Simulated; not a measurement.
# Ca4H4Br4, a composed functional: a self-consistent calculation at fixed positions

Program: an electronic-structure code (development build), plane waves with its own PAW datasets. The cell is strained, with displaced atoms. It was generated, and needn't be a real material.

## Input

Lengths are in Å, energies in eV and positions fractional. Keys for the starting density, mixing and convergence are left out.

```yaml
crystal:
  lattice:
    - [7.578382, -0.017578, 0.003223]
    - [-0.008789, 3.777752, -0.002269]
    - [0.003304, -0.004654, 7.745609]
  atoms:
    - { symbol: Ca, position: [0.998614, 0.454641, 0.118857] }
    - { symbol: Ca, position: [0.51583, 0.480545, 0.151019] }
    - { symbol: Ca, position: [0.239667, 0.96285, 0.849767] }
    - { symbol: Ca, position: [0.759985, 0.023478, 0.849207] }
    - { symbol: H, position: [0.00481, 0.006963, 0.004994] }
    - { symbol: H, position: [0.494096, 0.94087, 0.000998] }
    - { symbol: H, position: [0.23823, 0.49456, 0.984183] }
    - { symbol: H, position: [0.721495, 0.533602, 0.009328] }
    - { symbol: Br, position: [0.014336, 0.534433, 0.668145] }
    - { symbol: Br, position: [0.483912, 0.463455, 0.648592] }
    - { symbol: Br, position: [0.266212, 0.008717, 0.361184] }
    - { symbol: Br, position: [0.778787, 0.094019, 0.321429] }
kpoints:
  mp_grid: { grid: [3, 5, 3], shift: [0.5, 0.0, 0.5] }
magnetization:
  spin_polarized: false
scf:
  occupations: { method: fermi_dirac, width: 0.0827 }
  lower_state_search: "off"
hamiltonian:
  pseudopotentials: { kind: paw }
  xc:
    exchange: { pbe: { weight: 1.0, kappa: 1.115, mu: 0.1808 } }
    correlation: { pbe: { weight: 1.0, beta: 0.0791 } }
basis:
  ecutwfc: 420
```

## Result

- Free energy: -18349.0961 eV per cell, -1529.0913 eV per atom (its zero depends on the PAW datasets)
- Energy extrapolated to zero smearing: -18349.0961 eV per cell
- Valence electrons: 72
- k-points at the start of the run: 23
- Spin: not polarised

Electrons near each atom are the smooth valence density's integral over a sphere (radii in Å: Ca 1.40, H 0.66, Br 1.40). The spheres may overlap, only waves up to 11 Å⁻¹ are summed, and the values aren't ionic charges.

| Atom | Electrons |
|---|---|
| Ca 1 | 8.62 |
| Ca 2 | 8.53 |
| Ca 3 | 8.56 |
| Ca 4 | 8.44 |
| H 5 | 0.73 |
| H 6 | 0.68 |
| H 7 | 0.70 |
| H 8 | 0.71 |
| Br 9 | 6.14 |
| Br 10 | 6.10 |
| Br 11 | 6.08 |
| Br 12 | 6.16 |

Long-wave Fourier components of the smooth valence density, as its integral over the cell times exp(-iG·r), in electrons:

| h k l | d, Å | Re | Im |
|---|---|---|---|
| 0 0 1 | 7.746 | 12.6 | 1.16 |
| 1 0 0 | 7.578 | 1.49 | -0.45 |
| 1 0 1 | 5.419 | 4.59 | 3.83 |
| 1 0 -1 | 5.415 | -0.13 | 0.42 |
| 0 0 2 | 3.873 | -8.97 | -0.44 |
| 2 0 0 | 3.789 | 0.25 | 0.69 |
| 0 1 0 | 3.778 | -0.49 | -4.24 |
| 1 0 2 | 3.450 | 2.16 | -0.62 |
| 1 0 -2 | 3.447 | -0.15 | -2.52 |
| 2 0 1 | 3.405 | 1.67 | -9.68 |
| 2 0 -1 | 3.403 | 0.04 | 5.30 |
| 0 1 -1 | 3.397 | 3.53 | -7.39 |
| 0 1 1 | 3.394 | -4.90 | 7.60 |
| 1 -1 0 | 3.387 | -2.74 | -0.50 |

This state isn't known to be the ground state.
